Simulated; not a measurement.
# Te2AgSb, PBE: a self-consistent calculation at fixed positions

Program: an electronic-structure code (development build), plane waves with its own PAW datasets. The cell matches entry 4111784 of the Crystallography Open Database, at 1.035 times its volume per atom.

## Input

Lengths are in Å, energies in eV and positions fractional. Keys for the starting density, mixing and convergence are left out.

```yaml
crystal:
  lattice:
    - [4.339216, 0.0, 0.0]
    - [-2.169608, 3.757875, 0.0]
    - [-2.169608, 1.252625, 7.086027]
  atoms:
    - { symbol: Te, position: [0.24998, 0.75002, 0.74994] }
    - { symbol: Te, position: [0.75002, 0.24998, 0.25006] }
    - { symbol: Ag, position: [0.5, 0.5, 0.5] }
    - { symbol: Sb, position: [0.0, 0.0, 0.0] }
kpoints:
  mp_grid: { grid: [5, 5, 3], shift: [0.5, 0.5, 0.0] }
magnetization:
  spin_polarized: false
scf:
  occupations: { method: fermi_dirac }
  lower_state_search: "off"
hamiltonian:
  pseudopotentials: { kind: paw }
  xc: pbe
basis:
  ecutwfc: 420
```

## Result

- Free energy: -28035.3038 eV per cell, -7008.8260 eV per atom (its zero depends on the PAW datasets)
- Energy extrapolated to zero smearing: -28035.2907 eV per cell
- Valence electrons: 66
- k-points at the start of the run: 24
- Spin: not polarised

Electrons near each atom are the smooth valence density's integral over a sphere (radii in Å: Te 1.40, Ag 1.40, Sb 1.40). The spheres may overlap, only waves up to 11 Å⁻¹ are summed, and the values aren't ionic charges.

| Atom | Electrons |
|---|---|
| Te 1 | 14.05 |
| Te 2 | 14.05 |
| Ag 3 | 17.90 |
| Sb 4 | 12.92 |

Long-wave Fourier components of the smooth valence density, as its integral over the cell times exp(-iG·r), in electrons:

| h k l | d, Å | Re | Im |
|---|---|---|---|
| 0 0 1 | 7.086 | -4.21 | 0.00 |
| 0 1 0 | 3.700 | -4.11 | 0.00 |
| 1 -1 -1 | 3.700 | -4.11 | 0.00 |
| 1 0 0 | 3.700 | -4.11 | 0.00 |
| 0 0 2 | 3.543 | 2.62 | 0.00 |
| 0 1 1 | 3.543 | 2.62 | 0.00 |
| 1 0 -1 | 3.543 | 2.62 | 0.00 |
| 1 -1 0 | 3.543 | 2.62 | 0.00 |
| 0 1 -1 | 3.068 | 40.9 | 0.00 |
| 1 0 1 | 3.068 | 40.9 | 0.00 |
| 1 -1 -2 | 3.068 | 40.9 | 0.00 |
| 0 1 2 | 2.816 | -3.70 | 0.00 |
| 1 0 -2 | 2.816 | -3.70 | 0.00 |
| 1 -1 1 | 2.816 | -3.69 | 0.00 |

This state isn't known to be the ground state.
